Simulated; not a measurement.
# K4PtAs2, a composed functional: a self-consistent calculation at fixed positions

Program: an electronic-structure code (development build), plane waves with its own PAW datasets. The cell is a known structure type with other elements put in, at an estimated volume. It was generated, and needn't be a real material.

## Input

Lengths are in Å, energies in eV and positions fractional. Keys for the starting density, mixing and convergence are left out.

```yaml
crystal:
  lattice:
    - [5.684742, 0.0, 0.0]
    - [2.841975, 4.923815, 0.0]
    - [2.842242, 1.641272, 8.84923]
  atoms:
    - { symbol: K, position: [0.7912, 0.7912, 0.6264] }
    - { symbol: K, position: [0.2088, 0.2088, 0.3736] }
    - { symbol: K, position: [0.61521, 0.61521, 0.15437] }
    - { symbol: K, position: [0.38479, 0.38479, 0.84563] }
    - { symbol: Pt, position: [0.0, 0.0, 0.0] }
    - { symbol: As, position: [0.91465, 0.91465, 0.25605] }
    - { symbol: As, position: [0.08535, 0.08535, 0.74395] }
kpoints:
  mp_grid: { grid: [4, 4, 2], shift: [0.0, 0.0, 0.0] }
magnetization:
  spin_polarized: false
scf:
  occupations: { method: fermi_dirac }
  lower_state_search: "off"
hamiltonian:
  pseudopotentials: { kind: paw }
  xc: { exchange: slater, correlation: lda }
basis:
  ecutwfc: 420
```

## Result

- Free energy: -27779.9006 eV per cell, -3968.5572 eV per atom (its zero depends on the PAW datasets)
- Energy extrapolated to zero smearing: -27779.8219 eV per cell
- Valence electrons: 84
- k-points at the start of the run: 20
- Spin: not polarised

Electrons near each atom are the smooth valence density's integral over a sphere (radii in Å: K 1.40, Pt 1.40, As 1.40). The spheres may overlap, only waves up to 11 Å⁻¹ are summed, and the values aren't ionic charges.

| Atom | Electrons |
|---|---|
| K 1 | 7.83 |
| K 2 | 7.83 |
| K 3 | 7.83 |
| K 4 | 7.83 |
| Pt 5 | 17.12 |
| As 6 | 14.18 |
| As 7 | 14.18 |

Long-wave Fourier components of the smooth valence density, as its integral over the cell times exp(-iG·r), in electrons:

| h k l | d, Å | Re | Im |
|---|---|---|---|
| 0 0 1 | 8.849 | 13.7 | 0.00 |
| 0 1 0 | 4.841 | 30.0 | 0.00 |
| 1 0 0 | 4.841 | 30.0 | 0.00 |
| 1 1 1 | 4.841 | 30.0 | 0.00 |
| 0 1 1 | 4.616 | 16.4 | 0.00 |
| 1 0 1 | 4.616 | 16.4 | 0.00 |
| 1 1 0 | 4.616 | 16.4 | 0.00 |
| 0 0 2 | 4.425 | -15.4 | 0.00 |
| 0 1 -1 | 3.954 | -5.26 | 0.00 |
| 1 0 -1 | 3.954 | -5.26 | 0.00 |
| 1 1 2 | 3.954 | -5.25 | 0.00 |
| 0 1 2 | 3.610 | 14.0 | 0.00 |
| 1 0 2 | 3.610 | 14.0 | 0.00 |
| 1 1 -1 | 3.610 | 14.0 | 0.00 |

This state isn't known to be the ground state.
